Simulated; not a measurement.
# F6HgPt, PBE with spin-orbit coupling: a self-consistent calculation at fixed positions

Program: an electronic-structure code (development build), plane waves with its own PAW datasets. The cell is a known structure type with other elements put in, at an estimated volume. It was generated, and needn't be a real material.

## Input

Lengths are in Å, energies in eV and positions fractional. Keys for the starting density, mixing and convergence are left out.

```yaml
crystal:
  lattice:
    - [5.141688, 0.0, 0.0]
    - [-2.570844, 4.452834, 0.0]
    - [-2.570844, 1.484278, 4.89689]
  atoms:
    - { symbol: F, position: [0.248, 0.085, 0.787] }
    - { symbol: F, position: [0.915, 0.376, 0.787] }
    - { symbol: F, position: [0.624, 0.752, 0.787] }
    - { symbol: F, position: [0.752, 0.915, 0.213] }
    - { symbol: F, position: [0.085, 0.624, 0.213] }
    - { symbol: F, position: [0.376, 0.248, 0.213] }
    - { symbol: Hg, position: [0.5, 0.5, 0.5] }
    - { symbol: Pt, position: [0.0, 0.0, 0.0] }
kpoints:
  mp_grid: { grid: [4, 4, 4], shift: [0.0, 0.0, 0.0] }
magnetization:
  noncollinear: true
  spin_orbit: true
scf:
  occupations: { method: fermi_dirac }
hamiltonian:
  pseudopotentials: { kind: paw_fr }
  xc: pbe
basis:
  ecutwfc: 420
```

## Result

- Free energy: -31256.0104 eV per cell, -3907.0013 eV per atom (its zero depends on the PAW datasets)
- Energy extrapolated to zero smearing: -31256.0103 eV per cell
- Valence electrons: 80
- k-points at the start of the run: 64 (the crystal's symmetry wasn't imposed)
- Spin: spinor wavefunctions, with every site's spin moment under 0.01 μB

Electrons near each atom are the smooth valence density's integral over a sphere (radii in Å: F 0.96, Hg 1.40, Pt 1.40). The spheres may overlap, only waves up to 11 Å⁻¹ are summed, and the values aren't ionic charges.

| Atom | Electrons |
|---|---|
| F 1 | 6.73 |
| F 2 | 6.73 |
| F 3 | 6.73 |
| F 4 | 6.73 |
| F 5 | 6.73 |
| F 6 | 6.73 |
| Hg 7 | 18.46 |
| Pt 8 | 17.80 |

Long-wave Fourier components of the smooth valence density, as its integral over the cell times exp(-iG·r), in electrons:

| h k l | d, Å | Re | Im |
|---|---|---|---|
| 0 0 1 | 4.897 | 6.88 | 0.00 |
| 0 1 1 | 3.808 | 30.0 | 0.00 |
| 1 0 -1 | 3.808 | 30.0 | 0.00 |
| 1 -1 0 | 3.808 | 30.0 | 0.00 |
| 0 1 -1 | 2.833 | 20.1 | 0.00 |
| 1 -1 -2 | 2.833 | 20.1 | 0.00 |
| 1 0 1 | 2.833 | 20.1 | 0.00 |
| 1 1 0 | 2.571 | 5.50 | 0.00 |
| 1 -2 -1 | 2.571 | 5.50 | 0.00 |
| 2 -1 -1 | 2.571 | 5.50 | 0.00 |
| 0 1 2 | 2.452 | -2.29 | 0.00 |
| 1 0 -2 | 2.452 | -2.29 | 0.00 |
| 1 -1 1 | 2.452 | -2.29 | 0.00 |
| 0 0 2 | 2.448 | -6.70 | 0.00 |

This state isn't known to be the ground state.
